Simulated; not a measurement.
# Y2Be2Si3O6, PBE: a self-consistent calculation at fixed positions

Program: an electronic-structure code (development build), plane waves with its own PAW datasets. The cell is a crystal's, with a point defect. It was generated, and needn't be a real material.

## Input

Lengths are in Å, energies in eV and positions fractional. Keys for the starting density, mixing and convergence are left out.

```yaml
crystal:
  lattice:
    - [5.38206, -0.033182, -0.048146]
    - [2.612052, 4.931126, -0.064368]
    - [2.050946, 1.733627, 6.385165]
  atoms:
    - { symbol: "Y", position: [0.737936, 0.138679, 0.165576] }
    - { symbol: "Y", position: [0.234244, 0.887704, 0.852654] }
    - { symbol: Be, position: [0.355339, 0.743559, 0.332085] }
    - { symbol: Be, position: [0.658532, 0.262547, 0.659665] }
    - { symbol: Si, position: [0.062224, 0.412082, 0.2611] }
    - { symbol: Si, position: [0.92482, 0.595189, 0.735446] }
    - { symbol: O, position: [0.091897, 0.711979, 0.221272] }
    - { symbol: O, position: [0.900937, 0.307654, 0.787147] }
    - { symbol: O, position: [0.333183, 0.090124, 0.253391] }
    - { symbol: O, position: [0.660564, 0.902356, 0.739772] }
    - { symbol: O, position: [0.270392, 0.557935, 0.661349] }
    - { symbol: O, position: [0.735387, 0.420288, 0.337223] }
    - { symbol: Si, position: [0.625448, 0.653746, 0.48924] }
kpoints:
  mp_grid: { grid: [4, 4, 3], shift: [0.0, 0.5, 0.0] }
magnetization:
  spin_polarized: false
scf:
  occupations: { method: fermi_dirac }
  lower_state_search: "off"
hamiltonian:
  pseudopotentials: { kind: paw }
  xc: pbe
basis:
  ecutwfc: 420
```

## Result

- Free energy: -13192.0655 eV per cell, -1014.7743 eV per atom (its zero depends on the PAW datasets)
- Energy extrapolated to zero smearing: -13191.9736 eV per cell
- Valence electrons: 74
- k-points at the start of the run: 24
- Spin: not polarised

Electrons near each atom are the smooth valence density's integral over a sphere (radii in Å: Y 1.40, Be 1.31, Si 1.40, O 0.95). The spheres may overlap, only waves up to 11 Å⁻¹ are summed, and the values aren't ionic charges.

| Atom | Electrons |
|---|---|
| Y 1 | 9.09 |
| Y 2 | 9.06 |
| Be 3 | 2.60 |
| Be 4 | 2.19 |
| Si 5 | 5.58 |
| Si 6 | 6.08 |
| O 7 | 5.81 |
| O 8 | 5.90 |
| O 9 | 5.78 |
| O 10 | 5.80 |
| O 11 | 5.75 |
| O 12 | 5.92 |
| Si 13 | 4.64 |

Long-wave Fourier components of the smooth valence density, as its integral over the cell times exp(-iG·r), in electrons:

| h k l | d, Å | Re | Im |
|---|---|---|---|
| 0 0 1 | 6.418 | 0.84 | -0.92 |
| 0 1 0 | 4.784 | 1.43 | 1.16 |
| 1 0 0 | 4.718 | 3.49 | 2.07 |
| 1 1 1 | 4.447 | 8.72 | 0.21 |
| 0 1 1 | 4.412 | 2.42 | -2.57 |
| 1 1 0 | 4.351 | 6.48 | -2.74 |
| 1 0 1 | 4.107 | 7.66 | -1.53 |
| 1 0 -1 | 3.555 | 1.47 | -2.39 |
| 0 1 -1 | 3.438 | 16.6 | -0.75 |
| 1 1 2 | 3.213 | 20.9 | -0.90 |
| 0 0 2 | 3.209 | -27.3 | 0.57 |
| 1 1 -1 | 3.106 | -0.79 | 1.50 |
| 0 1 2 | 3.049 | -4.04 | 2.44 |
| 1 0 2 | 2.860 | -2.47 | 0.87 |

This state isn't known to be the ground state.
